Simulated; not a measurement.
# NdIn, r2SCAN with spin-orbit coupling: a self-consistent calculation at fixed positions

Program: an electronic-structure code (development build), plane waves with its own PAW datasets. The cell is a known structure type with other elements put in, then strained and with its atoms displaced. It was generated, and needn't be a real material.

## Input

Lengths are in Å, energies in eV and positions fractional. Keys for the starting density, mixing and convergence are left out.

```yaml
crystal:
  lattice:
    - [4.152023, -0.02162, -0.102865]
    - [-0.02162, 4.052853, 0.040927]
    - [-0.102865, 0.040927, 4.229898]
  atoms:
    - { symbol: Nd, position: [0.486357, 0.489803, 0.472269], spin: 3, spin_axis: [0.80599, 0.50219, 0.31334] }
    - { symbol: In, position: [0.971099, 0.995039, 0.998076] }
kpoints:
  mp_grid: { grid: [4, 5, 4], shift: [0.5, 0.0, 0.5] }
magnetization:
  noncollinear: true
  spin_orbit: true
scf:
  occupations: { method: gaussian, width: 0.1401 }
hamiltonian:
  pseudopotentials: { kind: paw_fr }
  xc: r2scan
basis:
  ecutwfc: 500
```

## Result

- Free energy: -12932.6090 eV per cell, -6466.3045 eV per atom (its zero depends on the PAW datasets)
- Energy extrapolated to zero smearing: -12932.5889 eV per cell
- Valence electrons: 27
- k-points at the start of the run: 80
- Spin: spinor wavefunctions
- Total spin moment of the cell: about (3.3, 2.1, 1.3) μB

Electrons near each atom are the smooth valence density's integral over a sphere (radii in Å: Nd 1.40, In 1.40). The spheres may overlap, only waves up to 11 Å⁻¹ are summed, and the values aren't ionic charges. The spin moments are the program's own, under a smooth weight round each atom that overlaps its neighbours', so an atom can show some of a neighbour's spin and they needn't add up to the total.

| Atom | Electrons | Spin moment (x, y, z), μB |
|---|---|---|
| Nd 1 | 11.48 | 2.71, 1.69, 1.05 |
| In 2 | 11.40 | 0.02, 0.01, 0.01 |

Long-wave Fourier components of the smooth valence density, as its integral over the cell times exp(-iG·r), in electrons:

| h k l | d, Å | Re | Im |
|---|---|---|---|
| 0 0 1 | 4.225 | 0.68 | -1.48 |
| 1 0 0 | 4.148 | 0.44 | 0.96 |
| 0 1 0 | 4.052 | 0.63 | -0.27 |
| 1 0 -1 | 3.035 | 14.2 | 0.69 |
| 0 1 1 | 2.953 | 13.7 | 1.85 |
| 1 -1 0 | 2.913 | 13.6 | 1.23 |
| 0 1 -1 | 2.897 | 13.6 | -0.56 |
| 1 0 1 | 2.890 | 13.2 | 3.01 |
| 1 1 0 | 2.885 | 13.3 | 2.47 |
| 1 -1 -1 | 2.454 | 1.00 | 1.61 |
| 1 1 -1 | 2.405 | 0.91 | 1.30 |
| 1 1 1 | 2.360 | 1.14 | -0.22 |
| 1 -1 1 | 2.346 | 1.06 | 0.01 |
| 0 0 2 | 2.113 | 8.70 | 1.42 |

A later search on this cell and these settings reached a lower state, so the state above isn't the ground state. An open f shell has many self-consistent states, and a run often ends in a higher one.
